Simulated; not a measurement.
# Cs2YCl6Na, r2SCAN: a self-consistent calculation at fixed positions

Program: an electronic-structure code (development build), plane waves with its own PAW datasets. The cell is strained, with displaced atoms. It was generated, and needn't be a real material.

## Input

Lengths are in Å, energies in eV and positions fractional. Keys for the starting density, mixing and convergence are left out.

```yaml
crystal:
  lattice:
    - [-0.012244, 5.198893, 5.176613]
    - [5.264185, -0.027053, 5.191422]
    - [5.243691, 5.193207, -0.006558]
  atoms:
    - { symbol: Cs, position: [0.247065, 0.233021, 0.25217] }
    - { symbol: Cs, position: [0.762425, 0.72823, 0.760952] }
    - { symbol: "Y", position: [0.997091, 0.009972, 0.009591] }
    - { symbol: Cl, position: [0.764869, 0.239377, 0.250195] }
    - { symbol: Cl, position: [0.245247, 0.757789, 0.228868] }
    - { symbol: Cl, position: [0.260963, 0.759494, 0.747115] }
    - { symbol: Cl, position: [0.773441, 0.252146, 0.742486] }
    - { symbol: Cl, position: [0.26258, 0.212404, 0.758001] }
    - { symbol: Cl, position: [0.765793, 0.77126, 0.216836] }
    - { symbol: Na, position: [0.497346, 0.485556, 0.525282] }
kpoints:
  mp_grid: { grid: [3, 3, 3], shift: [0.0, 0.5, 0.5] }
magnetization:
  spin_polarized: false
scf:
  occupations: { method: fermi_dirac }
  lower_state_search: "off"
hamiltonian:
  pseudopotentials: { kind: paw }
  xc: r2scan
basis:
  ecutwfc: 500
```

## Result

- Free energy: -23245.3029 eV per cell, -2324.5303 eV per atom (its zero depends on the PAW datasets)
- Energy extrapolated to zero smearing: -23245.3029 eV per cell
- Valence electrons: 80
- k-points at the start of the run: 14
- Spin: not polarised

Electrons near each atom are the smooth valence density's integral over a sphere (radii in Å: Cs 1.40, Y 1.40, Cl 1.28, Na 1.40). The spheres may overlap, only waves up to 11 Å⁻¹ are summed, and the values aren't ionic charges.

| Atom | Electrons |
|---|---|
| Cs 1 | 6.68 |
| Cs 2 | 6.68 |
| Y 3 | 9.09 |
| Cl 4 | 6.31 |
| Cl 5 | 6.32 |
| Cl 6 | 6.28 |
| Cl 7 | 6.30 |
| Cl 8 | 6.33 |
| Cl 9 | 6.31 |
| Na 10 | 8.33 |

Long-wave Fourier components of the smooth valence density, as the integral over the cell of the density times exp(-iG·r), in electrons:

| h k l | d, Å | Re | Im |
|---|---|---|---|
| 0 1 0 | 6.050 | 3.61 | -1.13 |
| 1 0 0 | 6.027 | 2.55 | -0.12 |
| 0 0 1 | 6.019 | 2.98 | 0.96 |
| 1 1 1 | 6.008 | 2.41 | -0.45 |
| 0 1 1 | 5.260 | 15.2 | -0.50 |
| 1 0 1 | 5.210 | 15.3 | -1.91 |
| 1 1 0 | 5.187 | 15.4 | -2.09 |
| 1 -1 0 | 3.713 | 12.7 | -1.52 |
| 1 2 1 | 3.696 | 13.0 | 0.15 |
| 1 0 -1 | 3.691 | 12.9 | 2.86 |
| 1 1 2 | 3.690 | 12.7 | -1.68 |
| 0 1 -1 | 3.683 | 13.0 | 4.43 |
| 2 1 1 | 3.668 | 12.9 | -1.03 |
| 0 2 1 | 3.173 | -0.44 | -0.90 |

This state isn't known to be the ground state.
